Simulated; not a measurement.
# Cl2Gd2C, r2SCAN: a self-consistent calculation at fixed positions

Program: an electronic-structure code (development build), plane waves with its own PAW datasets. The cell is strained, with displaced atoms. It was generated, and needn't be a real material.

## Input

Lengths are in Å, energies in eV and positions fractional. Keys for the starting density, mixing and convergence are left out.

```yaml
crystal:
  lattice:
    - [1.81091, 3.054873, -0.019699]
    - [-1.991199, 3.158963, -0.083986]
    - [0.16159, -0.15047, 9.504059]
  atoms:
    - { symbol: Cl, position: [0.378302, 0.286044, 0.832154] }
    - { symbol: Cl, position: [0.643693, 0.667302, 0.181872] }
    - { symbol: Gd, position: [0.366738, 0.332015, 0.356188] }
    - { symbol: Gd, position: [0.65407, 0.719785, 0.656835] }
    - { symbol: C, position: [0.968757, 0.031512, 0.498651] }
kpoints:
  mp_grid: { grid: [6, 5, 2], shift: [0.5, 0.0, 0.0] }
magnetization:
  spin_polarized: false
scf:
  occupations: { method: fermi_dirac, width: 0.0155 }
  lower_state_search: standard
hamiltonian:
  pseudopotentials: { kind: paw }
  xc: r2scan
basis:
  ecutwfc: 500
```

## Result

- Free energy: -21102.3022 eV per cell, -4220.4604 eV per atom (its zero depends on the PAW datasets)
- Energy extrapolated to zero smearing: -21102.3008 eV per cell
- Valence electrons: 54
- k-points at the start of the run: 30
- Spin: not polarised

Electrons near each atom are the smooth valence density's integral over a sphere (radii in Å: Cl 1.28, Gd 1.40, C 1.06). The spheres may overlap, only waves up to 11 Å⁻¹ are summed, and the values aren't ionic charges.

| Atom | Electrons |
|---|---|
| Cl 1 | 6.33 |
| Cl 2 | 6.32 |
| Gd 3 | 15.94 |
| Gd 4 | 15.92 |
| C 5 | 3.62 |

Long-wave Fourier components of the smooth valence density, as its integral over the cell times exp(-iG·r), in electrons:

| h k l | d, Å | Re | Im |
|---|---|---|---|
| 0 0 1 | 9.496 | -17.6 | 0.49 |
| 0 0 2 | 4.748 | -11.4 | 1.32 |
| 0 1 0 | 3.321 | -7.90 | 0.29 |
| 0 1 -1 | 3.180 | 11.0 | -3.50 |
| 0 0 3 | 3.166 | 10.9 | -1.66 |
| 1 0 0 | 3.161 | -16.1 | 1.80 |
| 1 1 0 | 3.102 | -11.7 | 2.29 |
| 0 1 1 | 3.092 | -9.39 | 3.46 |
| 1 0 1 | 3.009 | -5.65 | -0.25 |
| 1 0 -1 | 2.989 | 11.8 | -0.81 |
| 1 1 -1 | 2.976 | -6.20 | 2.06 |
| 1 1 1 | 2.922 | 10.6 | -5.74 |
| 0 1 -2 | 2.781 | -16.5 | -0.01 |
| 0 1 2 | 2.666 | 26.0 | -4.60 |

This state isn't known to be the ground state.
